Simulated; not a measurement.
# SeZr, PBE: a self-consistent calculation at fixed positions

Program: an electronic-structure code (development build), plane waves with its own PAW datasets. The cell is a crystal's, with a point defect. It was generated, and needn't be a real material.

## Input

Lengths are in Å, energies in eV and positions fractional. Keys for the starting density, mixing and convergence are left out.

```yaml
crystal:
  lattice:
    - [-2.340827, 2.252043, 2.95434]
    - [2.308999, -2.296058, 2.963932]
    - [2.322579, 2.27781, -2.98898]
  atoms:
    - { symbol: Se, position: [0.759475, 0.254527, 0.514231] }
    - { symbol: Zr, position: [0.999512, 0.99328, 0.001695] }
kpoints:
  mp_grid: { grid: [5, 5, 6], shift: [0.5, 0.0, 0.5] }
magnetization:
  spin_polarized: false
scf:
  occupations: { method: fermi_dirac }
  lower_state_search: "off"
hamiltonian:
  pseudopotentials: { kind: paw }
  xc: pbe
basis:
  ecutwfc: 420
```

## Result

- Free energy: -9654.0029 eV per cell, -4827.0014 eV per atom (its zero depends on the PAW datasets)
- Energy extrapolated to zero smearing: -9653.9508 eV per cell
- Valence electrons: 28
- k-points at the start of the run: 75
- Spin: not polarised

Electrons near each atom are the smooth valence density's integral over a sphere (radii in Å: Se 1.40, Zr 1.40). The spheres may overlap, only waves up to 11 Å⁻¹ are summed, and the values aren't ionic charges.

| Atom | Electrons |
|---|---|
| Se 1 | 15.16 |
| Zr 2 | 9.90 |

Long-wave Fourier components of the smooth valence density, as its integral over the cell times exp(-iG·r), in electrons:

| h k l | d, Å | Re | Im |
|---|---|---|---|
| 1 0 -1 | 3.667 | 7.53 | -12.1 |
| 0 1 0 | 3.628 | 6.74 | -11.8 |
| 0 1 -1 | 3.623 | 6.33 | 12.5 |
| 1 0 0 | 3.571 | 7.71 | 12.0 |
| 1 -1 0 | 3.251 | -5.09 | 0.10 |
| 0 0 1 | 3.225 | -5.04 | 0.96 |
| 1 1 -1 | 2.959 | -5.00 | 0.31 |
| 1 -1 -1 | 2.316 | 13.1 | 0.40 |
| 1 -1 1 | 2.265 | 12.7 | -1.25 |
| 1 1 -2 | 2.200 | 12.4 | 1.04 |
| 0 2 -1 | 2.192 | 12.3 | 0.64 |
| 2 0 -1 | 2.185 | 12.3 | -0.18 |
| 1 1 0 | 2.161 | 12.1 | -0.56 |
| 2 -1 -1 | 1.954 | 3.04 | 7.44 |

This state isn't known to be the ground state.
